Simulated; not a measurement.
# Fe2Nb2O8, PBE +U: a self-consistent calculation at fixed positions

Program: an electronic-structure code (development build), plane waves with its own PAW datasets. The cell matches entry 2002235 of the Crystallography Open Database, at 1.020 times its volume per atom.

## Input

Lengths are in Å, energies in eV and positions fractional. Keys for the starting density, mixing and convergence are left out.

```yaml
crystal:
  lattice:
    - [5.02422561, 0.0, 0.0]
    - [0.0, 5.64319571, 0.0]
    - [-0.00489137, 0.0, 4.66693392]
  atoms:
    - { symbol: Fe, position: [0.25, 0.6687, 0.5] }
    - { symbol: Fe, position: [0.75, 0.3313, 0.5] }
    - { symbol: Nb, position: [0.25, 0.1824, 0.0] }
    - { symbol: Nb, position: [0.75, 0.8176, 0.0] }
    - { symbol: O, position: [0.919, 0.116, 0.767] }
    - { symbol: O, position: [0.581, 0.116, 0.233] }
    - { symbol: O, position: [0.081, 0.884, 0.233] }
    - { symbol: O, position: [0.419, 0.884, 0.767] }
    - { symbol: O, position: [0.418, 0.384, 0.738] }
    - { symbol: O, position: [0.082, 0.384, 0.262] }
    - { symbol: O, position: [0.582, 0.616, 0.262] }
    - { symbol: O, position: [0.918, 0.616, 0.738] }
kpoints:
  mp_grid: { grid: [4, 3, 4], shift: [0.5, 0.5, 0.0] }
magnetization:
  spin_polarized: true
scf:
  occupations: { method: cold, width: 0.01 }
hamiltonian:
  pseudopotentials: { kind: paw }
  xc: pbe
  hubbard:
    projectors: all-electron-ortho-atomic
    sites: [{ species: Fe, l: d, u_eff: 3.2 }]
basis:
  ecutwfc: 420
```

## Result

- Free energy: -22607.1915 eV per cell, -1883.9326 eV per atom (its zero depends on the PAW datasets)
- Energy extrapolated to zero smearing: -22607.1915 eV per cell
- Valence electrons: 106
- k-points at the start of the run: 24 (the crystal's symmetry wasn't imposed)
- Spin: collinear
- Total spin moment of the cell: about 0.0 μB

Electrons near each atom are the smooth valence density's integral over a sphere (radii in Å: Fe 1.40, Nb 1.40, O 0.95). The spheres may overlap, only waves up to 11 Å⁻¹ are summed, and the values aren't ionic charges. The spin moments are the program's own, from other spheres that don't overlap.

| Atom | Electrons | Spin moment, μB |
|---|---|---|
| Fe 1 | 15.70 | 3.83 |
| Fe 2 | 15.70 | -3.83 |
| Nb 3 | 12.01 | -0.01 |
| Nb 4 | 12.01 | 0.01 |
| O 5 | 5.75 | -0.10 |
| O 6 | 5.75 | -0.10 |
| O 7 | 5.75 | 0.10 |
| O 8 | 5.75 | 0.10 |
| O 9 | 5.77 | -0.02 |
| O 10 | 5.77 | -0.02 |
| O 11 | 5.77 | 0.02 |
| O 12 | 5.77 | 0.02 |

Long-wave Fourier components of the smooth valence density, as its integral over the cell times exp(-iG·r), in electrons:

| h k l | d, Å | Re | Im |
|---|---|---|---|
| 0 1 0 | 5.643 | -5.20 | 0.00 |
| 0 0 1 | 4.667 | -7.29 | 0.00 |
| 1 1 0 | 3.752 | 6.73 | 0.00 |
| 1 -1 0 | 3.752 | -6.73 | 0.00 |
| 0 1 1 | 3.596 | 20.9 | 0.00 |
| 0 1 -1 | 3.596 | 20.9 | 0.00 |
| 1 1 -1 | 2.925 | -29.7 | 0.00 |
| 1 -1 -1 | 2.925 | 29.7 | 0.00 |
| 1 1 1 | 2.923 | -29.7 | 0.00 |
| 1 -1 1 | 2.923 | 29.7 | 0.00 |
| 0 2 0 | 2.822 | -15.6 | 0.00 |
| 2 0 0 | 2.512 | -14.4 | 0.00 |
| 1 2 0 | 2.460 | -9.69 | 0.00 |
| 1 -2 0 | 2.460 | 9.69 | 0.00 |

This state isn't known to be the ground state.
